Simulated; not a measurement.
# Cr2Nb2F10, r2SCAN: a self-consistent calculation at fixed positions

Program: an electronic-structure code (development build), plane waves with its own PAW datasets. The cell is a known structure type with other elements put in, then strained and with its atoms displaced. It was generated, and needn't be a real material.

## Input

Lengths are in Å, energies in eV and positions fractional. Keys for the starting density, mixing and convergence are left out.

```yaml
crystal:
  lattice:
    - [4.480856, 3.227271, 0.18853]
    - [4.24709, -2.898194, 0.130131]
    - [2.887276, 0.05604, -6.53878]
  atoms:
    - { symbol: Cr, position: [0.987307, 0.063414, 0.974669] }
    - { symbol: Cr, position: [0.960015, 0.033032, 0.477238] }
    - { symbol: Nb, position: [0.508428, 0.534044, 0.72197] }
    - { symbol: Nb, position: [0.468186, 0.477744, 0.264829] }
    - { symbol: F, position: [0.888366, 0.124171, 0.746771] }
    - { symbol: F, position: [0.150604, 0.86725, 0.245308] }
    - { symbol: F, position: [0.738428, 0.327497, 0.016418] }
    - { symbol: F, position: [0.657742, 0.265233, 0.435539] }
    - { symbol: F, position: [0.239951, 0.697628, 0.9775] }
    - { symbol: F, position: [0.338332, 0.70605, 0.523567] }
    - { symbol: F, position: [0.281487, 0.244073, 0.921381] }
    - { symbol: F, position: [0.825511, 0.694324, 0.607297] }
    - { symbol: F, position: [0.70235, 0.777321, 0.085905] }
    - { symbol: F, position: [0.202914, 0.249826, 0.415299] }
kpoints:
  mp_grid: { grid: [4, 4, 3], shift: [0.5, 0.0, 0.0] }
magnetization:
  spin_polarized: false
scf:
  occupations: { method: fermi_dirac, width: 0.01 }
  lower_state_search: "off"
hamiltonian:
  pseudopotentials: { kind: paw }
  xc: r2scan
basis:
  ecutwfc: 500
```

## Result

- Free energy: -23986.5916 eV per cell, -1713.3280 eV per atom (its zero depends on the PAW datasets)
- Energy extrapolated to zero smearing: -23986.5881 eV per cell
- Valence electrons: 124
- k-points at the start of the run: 24
- Spin: not polarised

Electrons near each atom are the smooth valence density's integral over a sphere (radii in Å: Cr 1.40, Nb 1.40, F 0.96). The spheres may overlap, only waves up to 11 Å⁻¹ are summed, and the values aren't ionic charges.

| Atom | Electrons |
|---|---|
| Cr 1 | 15.14 |
| Cr 2 | 14.43 |
| Nb 3 | 11.73 |
| Nb 4 | 12.00 |
| F 5 | 6.84 |
| F 6 | 6.80 |
| F 7 | 6.97 |
| F 8 | 7.03 |
| F 9 | 6.78 |
| F 10 | 6.89 |
| F 11 | 6.73 |
| F 12 | 6.77 |
| F 13 | 6.70 |
| F 14 | 6.80 |

Long-wave Fourier components of the smooth valence density, as its integral over the cell times exp(-iG·r), in electrons:

| h k l | d, Å | Re | Im |
|---|---|---|---|
| 0 0 1 | 6.639 | -1.56 | -0.78 |
| 1 0 0 | 5.067 | 7.11 | 0.60 |
| 0 1 0 | 4.708 | 4.00 | -6.07 |
| 1 0 1 | 4.537 | -4.86 | 2.38 |
| 0 1 1 | 4.332 | 2.72 | -2.37 |
| 1 1 1 | 4.220 | 0.88 | -5.08 |
| 1 1 0 | 4.048 | 47.8 | -3.31 |
| 1 0 -1 | 3.659 | 8.87 | -4.19 |
| 0 1 -1 | 3.486 | 0.58 | 0.18 |
| 0 0 2 | 3.320 | 23.4 | 6.12 |
| 1 1 2 | 3.216 | -0.28 | 5.19 |
| 1 0 2 | 3.107 | 35.1 | 6.46 |
| 0 1 2 | 3.059 | 41.3 | 0.87 |
| 1 -1 0 | 3.056 | 31.4 | 8.17 |

This state isn't known to be the ground state.
